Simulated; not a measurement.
# Zr2Cd2, a composed functional: a self-consistent calculation at fixed positions

Program: an electronic-structure code (development build), plane waves with its own PAW datasets. The cell is a known structure type with other elements put in, at an estimated volume. It was generated, and needn't be a real material.

## Input

Lengths are in Å, energies in eV and positions fractional. Keys for the starting density, mixing and convergence are left out.

```yaml
crystal:
  lattice:
    - [3.016198, 0.0, 0.0]
    - [0.0, 3.016198, 0.0]
    - [0.0, 0.0, 9.299943]
  atoms:
    - { symbol: Zr, position: [0.0, 0.5, 0.608] }
    - { symbol: Zr, position: [0.5, 0.0, 0.392] }
    - { symbol: Cd, position: [0.0, 0.5, 0.13] }
    - { symbol: Cd, position: [0.5, 0.0, 0.87] }
kpoints:
  mp_grid: { grid: [6, 6, 2], shift: [0.0, 0.0, 0.5] }
magnetization:
  spin_polarized: false
scf:
  occupations: { method: fermi_dirac }
  lower_state_search: "off"
hamiltonian:
  pseudopotentials: { kind: paw }
  xc: { exchange: { rpbe: 0.34, rpw86: 0.66 }, correlation: pbe }
basis:
  ecutwfc: 420
```

## Result

- Free energy: -25000.8043 eV per cell, -6250.2011 eV per atom (its zero depends on the PAW datasets)
- Energy extrapolated to zero smearing: -25000.7777 eV per cell
- Valence electrons: 64
- k-points at the start of the run: 10
- Spin: not polarised

Electrons near each atom are the smooth valence density's integral over a sphere (radii in Å: Zr 1.40, Cd 1.40). The spheres may overlap, only waves up to 11 Å⁻¹ are summed, and the values aren't ionic charges.

| Atom | Electrons |
|---|---|
| Zr 1 | 10.26 |
| Zr 2 | 10.26 |
| Cd 3 | 18.79 |
| Cd 4 | 18.79 |

Long-wave Fourier components of the smooth valence density, as its integral over the cell times exp(-iG·r), in electrons:

| h k l | d, Å | Re | Im |
|---|---|---|---|
| 0 0 1 | 9.300 | 8.90 | 0.00 |
| 0 0 2 | 4.650 | 1.73 | 0.00 |
| 0 0 3 | 3.100 | -15.8 | 0.00 |
| 0 1 1 | 2.869 | 0.00 | 12.0 |
| 0 1 -1 | 2.869 | 0.00 | -12.0 |
| 1 0 1 | 2.869 | 0.00 | -12.0 |
| 1 0 -1 | 2.869 | 0.00 | 12.0 |
| 0 1 2 | 2.530 | 0.00 | 32.7 |
| 0 1 -2 | 2.530 | 0.00 | -32.7 |
| 1 0 2 | 2.530 | 0.00 | -32.7 |
| 1 0 -2 | 2.530 | 0.00 | 32.7 |
| 0 0 4 | 2.325 | -29.1 | 0.00 |
| 0 1 3 | 2.162 | 0.00 | 6.27 |
| 0 1 -3 | 2.162 | 0.00 | -6.27 |

This state isn't known to be the ground state.
